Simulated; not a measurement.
# Ni2Na2F6, PBEsol: a self-consistent calculation at fixed positions

Program: an electronic-structure code (development build), plane waves with its own PAW datasets. The cell matches entry 2300484 of the Crystallography Open Database, at 1.033 times its volume per atom.

## Input

Lengths are in Å, energies in eV and positions fractional. Keys for the starting density, mixing and convergence are left out.

```yaml
crystal:
  lattice:
    - [1.53134613, 5.08194204, 0.0]
    - [1.53134613, -5.08194204, 0.0]
    - [0.0, 0.0, -7.47505582]
  atoms:
    - { symbol: Ni, position: [0.0, 0.0, 0.0] }
    - { symbol: Ni, position: [0.0, 0.0, 0.5] }
    - { symbol: Na, position: [0.254, 0.746, 0.75] }
    - { symbol: Na, position: [0.746, 0.254, 0.25] }
    - { symbol: F, position: [0.9276, 0.0724, 0.75] }
    - { symbol: F, position: [0.0724, 0.9276, 0.25] }
    - { symbol: F, position: [0.6273, 0.3727, 0.9424] }
    - { symbol: F, position: [0.3727, 0.6273, 0.4424] }
    - { symbol: F, position: [0.3727, 0.6273, 0.0576] }
    - { symbol: F, position: [0.6273, 0.3727, 0.5576] }
kpoints:
  mp_grid: { grid: [6, 6, 3], shift: [0.5, 0.5, 0.0] }
magnetization:
  spin_polarized: false
scf:
  occupations: { method: fermi_dirac }
  lower_state_search: "off"
hamiltonian:
  pseudopotentials: { kind: paw }
  xc: pbesol
total_charge: 2
basis:
  ecutwfc: 420
```

## Result

- Free energy: -19376.3682 eV per cell, -1937.6368 eV per atom (its zero depends on the PAW datasets)
- Energy extrapolated to zero smearing: -19376.1998 eV per cell
- Valence electrons: 94
- k-points at the start of the run: 24
- Spin: not polarised

Electrons near each atom are the smooth valence density's integral over a sphere (radii in Å: Ni 1.38, Na 1.40, F 0.96). The spheres may overlap, only waves up to 11 Å⁻¹ are summed, and the values aren't ionic charges.

| Atom | Electrons |
|---|---|
| Ni 1 | 17.31 |
| Ni 2 | 17.31 |
| Na 3 | 8.25 |
| Na 4 | 8.25 |
| F 5 | 6.58 |
| F 6 | 6.58 |
| F 7 | 6.55 |
| F 8 | 6.55 |
| F 9 | 6.55 |
| F 10 | 6.55 |

Long-wave Fourier components of the smooth valence density, as its integral over the cell times exp(-iG·r), in electrons:

| h k l | d, Å | Re | Im |
|---|---|---|---|
| 1 -1 0 | 5.082 | 23.1 | 0.00 |
| 1 -1 1 | 4.203 | -1.80 | 0.00 |
| 1 -1 -1 | 4.203 | 1.80 | 0.00 |
| 0 0 2 | 3.737 | 20.3 | 0.00 |
| 1 -1 2 | 3.011 | 32.8 | 0.00 |
| 1 -1 -2 | 3.011 | 32.8 | 0.00 |
| 0 1 0 | 2.933 | 20.5 | 0.00 |
| 1 0 0 | 2.933 | 20.5 | 0.00 |
| 0 1 1 | 2.730 | -3.15 | 0.00 |
| 0 1 -1 | 2.730 | 3.15 | 0.00 |
| 1 0 1 | 2.730 | 3.15 | 0.00 |
| 1 0 -1 | 2.730 | -3.15 | 0.00 |
| 2 -2 0 | 2.541 | 15.0 | 0.00 |
| 2 -2 1 | 2.406 | -8.16 | 0.00 |

This state isn't known to be the ground state.
